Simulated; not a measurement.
# Li6Cd4Si6, BLYP: a self-consistent calculation at fixed positions

Program: an electronic-structure code (development build), plane waves with its own PAW datasets. The cell is a known structure type with other elements put in, at an estimated volume. It was generated, and needn't be a real material.

## Input

Lengths are in Å, energies in eV and positions fractional. Keys for the starting density, mixing and convergence are left out.

```yaml
crystal:
  lattice:
    - [6.258223, 0.0, 0.0]
    - [0.0, 6.258223, 0.0]
    - [0.0, 0.0, 6.302859]
  atoms:
    - { symbol: Li, position: [0.75, 0.25, 0.25] }
    - { symbol: Li, position: [0.25, 0.75, 0.75] }
    - { symbol: Cd, position: [0.0, 0.0, 0.0] }
    - { symbol: Cd, position: [0.5, 0.0, 0.5] }
    - { symbol: Cd, position: [0.5, 0.5, 0.0] }
    - { symbol: Cd, position: [0.0, 0.5, 0.5] }
    - { symbol: Si, position: [0.25, 0.25, 0.25] }
    - { symbol: Si, position: [0.25, 0.25, 0.75] }
    - { symbol: Si, position: [0.75, 0.75, 0.75] }
    - { symbol: Si, position: [0.75, 0.75, 0.25] }
    - { symbol: Li, position: [0.0, 0.0, 0.5] }
    - { symbol: Li, position: [0.5, 0.0, 0.0] }
    - { symbol: Li, position: [0.5, 0.5, 0.5] }
    - { symbol: Li, position: [0.0, 0.5, 0.0] }
    - { symbol: Si, position: [0.25, 0.75, 0.25] }
    - { symbol: Si, position: [0.75, 0.25, 0.75] }
kpoints:
  mp_grid: { grid: [3, 3, 3], shift: [0.0, 0.0, 0.0] }
magnetization:
  spin_polarized: false
scf:
  occupations: { method: fermi_dirac }
  lower_state_search: "off"
hamiltonian:
  pseudopotentials: { kind: paw }
  xc: blyp
basis:
  ecutwfc: 420
```

## Result

- Free energy: -38142.6569 eV per cell, -2383.9161 eV per atom (its zero depends on the PAW datasets)
- Energy extrapolated to zero smearing: -38142.5233 eV per cell
- Valence electrons: 122
- k-points at the start of the run: 6
- Spin: not polarised

Electrons near each atom are the smooth valence density's integral over a sphere (radii in Å: Li 1.40, Cd 1.40, Si 1.40). The spheres may overlap, only waves up to 11 Å⁻¹ are summed, and the values aren't ionic charges.

| Atom | Electrons |
|---|---|
| Li 1 | 2.80 |
| Li 2 | 2.80 |
| Cd 3 | 19.02 |
| Cd 4 | 19.02 |
| Cd 5 | 19.02 |
| Cd 6 | 19.02 |
| Si 7 | 3.26 |
| Si 8 | 3.26 |
| Si 9 | 3.26 |
| Si 10 | 3.26 |
| Li 11 | 2.85 |
| Li 12 | 2.85 |
| Li 13 | 2.85 |
| Li 14 | 2.85 |
| Si 15 | 3.25 |
| Si 16 | 3.25 |

Long-wave Fourier components of the smooth valence density, as its integral over the cell times exp(-iG·r), in electrons:

| h k l | d, Å | Re | Im |
|---|---|---|---|
| 1 1 1 | 3.622 | 52.0 | 0.00 |
| 1 1 -1 | 3.622 | 52.0 | 0.00 |
| 1 -1 1 | 3.622 | 52.0 | 0.00 |
| 1 -1 -1 | 3.622 | 52.0 | 0.00 |
| 0 0 2 | 3.151 | 51.8 | 0.00 |
| 0 2 0 | 3.129 | 51.7 | 0.00 |
| 2 0 0 | 3.129 | 51.7 | 0.00 |
| 1 1 2 | 2.567 | -2.00 | 0.00 |
| 1 1 -2 | 2.567 | -2.00 | 0.00 |
| 1 -1 2 | 2.567 | 2.00 | 0.00 |
| 1 -1 -2 | 2.567 | 2.00 | 0.00 |
| 1 2 1 | 2.558 | -2.01 | 0.00 |
| 1 2 -1 | 2.558 | 2.01 | 0.00 |
| 1 -2 1 | 2.558 | -2.01 | 0.00 |

This state isn't known to be the ground state.
